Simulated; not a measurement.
# Ag8S4, r2SCAN: a self-consistent calculation at fixed positions

Program: an electronic-structure code (development build), plane waves with its own PAW datasets. The cell is strained, with displaced atoms. It was generated, and needn't be a real material.

## Input

Lengths are in Å, energies in eV and positions fractional. Keys for the starting density, mixing and convergence are left out.

```yaml
crystal:
  lattice:
    - [4.312145, 0.011832, -0.011893]
    - [0.01938, 7.052069, -0.011948]
    - [-1.881392, -0.017782, 7.481411]
  atoms:
    - { symbol: Ag, position: [0.774638, 0.017093, 0.311566] }
    - { symbol: Ag, position: [0.761408, 0.519892, 0.172919] }
    - { symbol: Ag, position: [0.212135, 0.974395, 0.684725] }
    - { symbol: Ag, position: [0.312276, 0.505464, 0.829092] }
    - { symbol: Ag, position: [0.338206, 0.314313, 0.442948] }
    - { symbol: Ag, position: [0.233167, 0.811648, 0.070437] }
    - { symbol: Ag, position: [0.689827, 0.676308, 0.558917] }
    - { symbol: Ag, position: [0.818963, 0.174569, 0.965387] }
    - { symbol: S, position: [0.398028, 0.228224, 0.131206] }
    - { symbol: S, position: [0.12463, 0.754599, 0.360632] }
    - { symbol: S, position: [0.634456, 0.76741, 0.860031] }
    - { symbol: S, position: [0.820319, 0.249297, 0.646719] }
kpoints:
  mp_grid: { grid: [4, 3, 3], shift: [0.0, 0.0, 0.5] }
magnetization:
  spin_polarized: false
scf:
  occupations: { method: fermi_dirac, width: 0.0654 }
  lower_state_search: "off"
hamiltonian:
  pseudopotentials: { kind: paw }
  xc: r2scan
basis:
  ecutwfc: 500
```

## Result

- Free energy: -64455.2507 eV per cell, -5371.2709 eV per atom (its zero depends on the PAW datasets)
- Energy extrapolated to zero smearing: -64455.2506 eV per cell
- Valence electrons: 176
- k-points at the start of the run: 19
- Spin: not polarised

Electrons near each atom are the smooth valence density's integral over a sphere (radii in Å: Ag 1.40, S 1.32). The spheres may overlap, only waves up to 11 Å⁻¹ are summed, and the values aren't ionic charges.

| Atom | Electrons |
|---|---|
| Ag 1 | 18.17 |
| Ag 2 | 18.04 |
| Ag 3 | 18.03 |
| Ag 4 | 18.06 |
| Ag 5 | 18.08 |
| Ag 6 | 18.06 |
| Ag 7 | 18.02 |
| Ag 8 | 18.10 |
| S 9 | 5.46 |
| S 10 | 5.46 |
| S 11 | 5.48 |
| S 12 | 5.38 |

Long-wave Fourier components of the smooth valence density, as the integral over the cell of the density times exp(-iG·r), in electrons:

| h k l | d, Å | Re | Im |
|---|---|---|---|
| 0 0 1 | 7.476 | 3.51 | -3.45 |
| 0 1 0 | 7.052 | 1.18 | 3.90 |
| 0 1 -1 | 5.138 | 1.74 | 2.24 |
| 0 1 1 | 5.121 | -4.86 | -1.41 |
| 1 0 0 | 4.179 | -5.73 | 2.66 |
| 1 0 -1 | 4.104 | -15.8 | 3.17 |
| 0 0 2 | 3.738 | 4.99 | -5.65 |
| 1 1 0 | 3.602 | 22.8 | -1.36 |
| 1 -1 0 | 3.588 | 12.8 | -1.20 |
| 1 1 -1 | 3.557 | 20.2 | -10.5 |
| 1 -1 -1 | 3.538 | -27.0 | 0.68 |
| 0 2 0 | 3.526 | 5.12 | -5.67 |
| 1 0 1 | 3.316 | 32.2 | -4.13 |
| 0 1 -2 | 3.307 | -26.2 | -3.71 |

This state isn't known to be the ground state.
